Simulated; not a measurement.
# K, HSE06: a self-consistent calculation at fixed positions

Program: an electronic-structure code (development build), plane waves with its own PAW datasets. The cell is a known structure type with other elements put in, at an estimated volume. It was generated, and needn't be a real material.

## Input

Lengths are in Å, energies in eV and positions fractional. Keys for the starting density, mixing and convergence are left out.

```yaml
crystal:
  lattice:
    - [0.0, 2.704149, 2.704149]
    - [2.704149, 0.0, 2.704149]
    - [2.704149, 2.704149, 0.0]
  atoms:
    - { symbol: K, position: [0.0, 0.0, 0.0] }
kpoints:
  mp_grid: { grid: [4, 4, 4], shift: [0, 0, 0] }
magnetization:
  spin_polarized: false
scf:
  occupations: { method: fermi_dirac, width: 0.0349 }
hamiltonian:
  pseudopotentials: { kind: paw }
  xc: hse06
basis:
  ecutwfc: 420
```

## Result

The hybrid ran on the mesh above. Its free energy and density were then corrected to a 6×6×6 mesh, by adding the change that a PBE run showed between the two meshes.

- Free energy: -1538.1102 eV per cell, -1538.1102 eV per atom (its zero depends on the PAW datasets)
- Valence electrons: 9
- k-points at the start of the run: 8
- Spin: not polarised

Electrons near each atom are the smooth valence density's integral over a sphere (radii in Å: K 1.40). The spheres may overlap, only waves up to 11 Å⁻¹ are summed, and the values aren't ionic charges.

| Atom | Electrons |
|---|---|
| K 1 | 7.87 |

Long-wave Fourier components of the smooth valence density, as its integral over the cell times exp(-iG·r), in electrons:

| h k l | d, Å | Re | Im |
|---|---|---|---|
| 0 0 1 | 3.123 | 5.17 | 0.00 |
| 0 1 0 | 3.123 | 5.17 | 0.00 |
| 1 0 0 | 3.123 | 5.17 | 0.00 |
| 1 1 1 | 3.123 | 5.17 | 0.00 |
| 0 1 1 | 2.704 | 4.55 | 0.00 |
| 1 0 1 | 2.704 | 4.55 | 0.00 |
| 1 1 0 | 2.704 | 4.55 | 0.00 |
| 0 1 -1 | 1.912 | 2.71 | 0.00 |
| 1 0 -1 | 1.912 | 2.71 | 0.00 |
| 1 1 2 | 1.912 | 2.71 | 0.00 |
| 1 -1 0 | 1.912 | 2.71 | 0.00 |
| 1 2 1 | 1.912 | 2.71 | 0.00 |
| 2 1 1 | 1.912 | 2.71 | 0.00 |
| 0 1 2 | 1.631 | 1.81 | 0.00 |

This state isn't known to be the ground state.
